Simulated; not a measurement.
# In4Ba2Te4, PBEsol: a self-consistent calculation at fixed positions

Program: an electronic-structure code (development build), plane waves with its own PAW datasets. The cell is a known structure type with other elements put in, at an estimated volume. It was generated, and needn't be a real material.

## Input

Lengths are in Å, energies in eV and positions fractional. Keys for the starting density, mixing and convergence are left out.

```yaml
crystal:
  lattice:
    - [2.306239, 3.99452, 0.0]
    - [-2.306239, 3.99452, 0.0]
    - [0.0, 0.0, 19.783991]
  atoms:
    - { symbol: In, position: [0.33333, 0.33334, 0.1736] }
    - { symbol: In, position: [0.66667, 0.66666, 0.6736] }
    - { symbol: In, position: [0.33333, 0.33334, 0.3264] }
    - { symbol: In, position: [0.66667, 0.66666, 0.8264] }
    - { symbol: Ba, position: [0.0, 0.0, 0.0] }
    - { symbol: Ba, position: [0.0, 0.0, 0.5] }
    - { symbol: Te, position: [0.33333, 0.33334, 0.60916] }
    - { symbol: Te, position: [0.66667, 0.66666, 0.10916] }
    - { symbol: Te, position: [0.33333, 0.33334, 0.89084] }
    - { symbol: Te, position: [0.66667, 0.66666, 0.39084] }
kpoints:
  mp_grid: { grid: [5, 5, 1], shift: [0.0, 0.0, 0.5] }
magnetization:
  spin_polarized: false
scf:
  occupations: { method: fermi_dirac, width: 0.1152 }
  lower_state_search: "off"
hamiltonian:
  pseudopotentials: { kind: paw }
  xc: pbesol
basis:
  ecutwfc: 420
```

## Result

- Free energy: -61438.6126 eV per cell, -6143.8613 eV per atom (its zero depends on the PAW datasets)
- Energy extrapolated to zero smearing: -61438.5003 eV per cell
- Valence electrons: 136
- k-points at the start of the run: 5
- Spin: not polarised

Electrons near each atom are the smooth valence density's integral over a sphere (radii in Å: In 1.40, Ba 1.40, Te 1.40). The spheres may overlap, only waves up to 11 Å⁻¹ are summed, and the values aren't ionic charges.

| Atom | Electrons |
|---|---|
| In 1 | 11.44 |
| In 2 | 11.44 |
| In 3 | 11.44 |
| In 4 | 11.44 |
| Ba 5 | 7.39 |
| Ba 6 | 7.39 |
| Te 7 | 14.20 |
| Te 8 | 14.20 |
| Te 9 | 14.20 |
| Te 10 | 14.20 |

Long-wave Fourier components of the smooth valence density, as its integral over the cell times exp(-iG·r), in electrons:

| h k l | d, Å | Re | Im |
|---|---|---|---|
| 0 0 2 | 9.892 | 1.60 | 0.00 |
| 0 0 4 | 4.946 | -48.8 | 0.00 |
| 0 1 0 | 3.994 | -31.5 | 0.00 |
| 1 0 0 | 3.994 | -31.5 | 0.00 |
| 1 1 0 | 3.994 | -31.5 | 0.00 |
| 0 1 1 | 3.916 | -3.08 | 0.00 |
| 0 1 -1 | 3.916 | 3.08 | 0.00 |
| 1 0 1 | 3.916 | -3.08 | 0.00 |
| 1 0 -1 | 3.916 | 3.08 | 0.00 |
| 1 1 1 | 3.916 | 3.08 | 0.00 |
| 1 1 -1 | 3.916 | -3.08 | 0.00 |
| 0 1 2 | 3.704 | 15.3 | 0.00 |
| 0 1 -2 | 3.704 | 15.3 | 0.00 |
| 1 0 2 | 3.704 | 15.3 | 0.00 |

This state isn't known to be the ground state.
